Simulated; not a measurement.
# Ti2O2Cl2, HSE06: a self-consistent calculation at fixed positions

Program: an electronic-structure code (development build), plane waves with its own PAW datasets. The cell is a known structure type with other elements put in, at an estimated volume. It was generated, and needn't be a real material.

## Input

Lengths are in Å, energies in eV and positions fractional. Keys for the starting density, mixing and convergence are left out.

```yaml
crystal:
  lattice:
    - [3.631176, 0.0, 0.0]
    - [0.0, 3.34352, 0.0]
    - [0.0, 0.0, 8.178057]
  atoms:
    - { symbol: Ti, position: [0.25, 0.75, 0.1108], spin: 1.0 }
    - { symbol: Ti, position: [0.75, 0.25, 0.8892], spin: 1.0 }
    - { symbol: O, position: [0.25, 0.25, 0.945] }
    - { symbol: O, position: [0.75, 0.75, 0.055] }
    - { symbol: Cl, position: [0.25, 0.25, 0.328] }
    - { symbol: Cl, position: [0.75, 0.75, 0.672] }
kpoints:
  mp_grid: { grid: [5, 5, 3], shift: [0, 0, 0] }
magnetization:
  spin_polarized: true
scf:
  occupations: { method: fermi_dirac }
hamiltonian:
  pseudopotentials: { kind: paw }
  xc: hse06
basis:
  ecutwfc: 420
```

## Result

- Free energy: -8302.8058 eV per cell, -1383.8010 eV per atom (its zero depends on the PAW datasets)
- Energy extrapolated to zero smearing: -8302.8058 eV per cell
- Valence electrons: 50
- k-points at the start of the run: 18
- Spin: collinear
- Total spin moment of the cell: about 2.0 μB

Electrons near each atom are the smooth valence density's integral over a sphere (radii in Å: Ti 1.40, O 0.95, Cl 1.28). The spheres may overlap, only waves up to 11 Å⁻¹ are summed, and the values aren't ionic charges. The spin moments are the program's own, from other spheres that don't overlap.

| Atom | Electrons | Spin moment, μB |
|---|---|---|
| Ti 1 | 11.61 | 0.66 |
| Ti 2 | 11.61 | 0.66 |
| O 3 | 5.90 | 0.00 |
| O 4 | 5.90 | 0.00 |
| Cl 5 | 6.28 | 0.01 |
| Cl 6 | 6.28 | 0.01 |

Long-wave Fourier components of the smooth valence density, as its integral over the cell times exp(-iG·r), in electrons:

| h k l | d, Å | Re | Im |
|---|---|---|---|
| 0 0 1 | 8.178 | 21.6 | 0.00 |
| 0 0 2 | 4.089 | 5.66 | 0.00 |
| 1 0 1 | 3.319 | -13.8 | 0.00 |
| 1 0 -1 | 3.319 | 13.8 | 0.00 |
| 0 1 1 | 3.095 | 5.99 | 0.00 |
| 0 1 -1 | 3.095 | -5.99 | 0.00 |
| 0 0 3 | 2.726 | 3.82 | 0.00 |
| 1 0 2 | 2.715 | -2.90 | 0.00 |
| 1 0 -2 | 2.715 | 2.90 | 0.00 |
| 0 1 2 | 2.588 | 22.2 | 0.00 |
| 0 1 -2 | 2.588 | -22.2 | 0.00 |
| 1 1 0 | 2.460 | -0.50 | 0.00 |
| 1 -1 0 | 2.460 | 0.50 | 0.00 |
| 1 1 1 | 2.355 | 4.00 | 0.00 |

This state isn't known to be the ground state. A hybrid can settle in a wrong state on a partly filled d or f shell, so these values are doubtful.
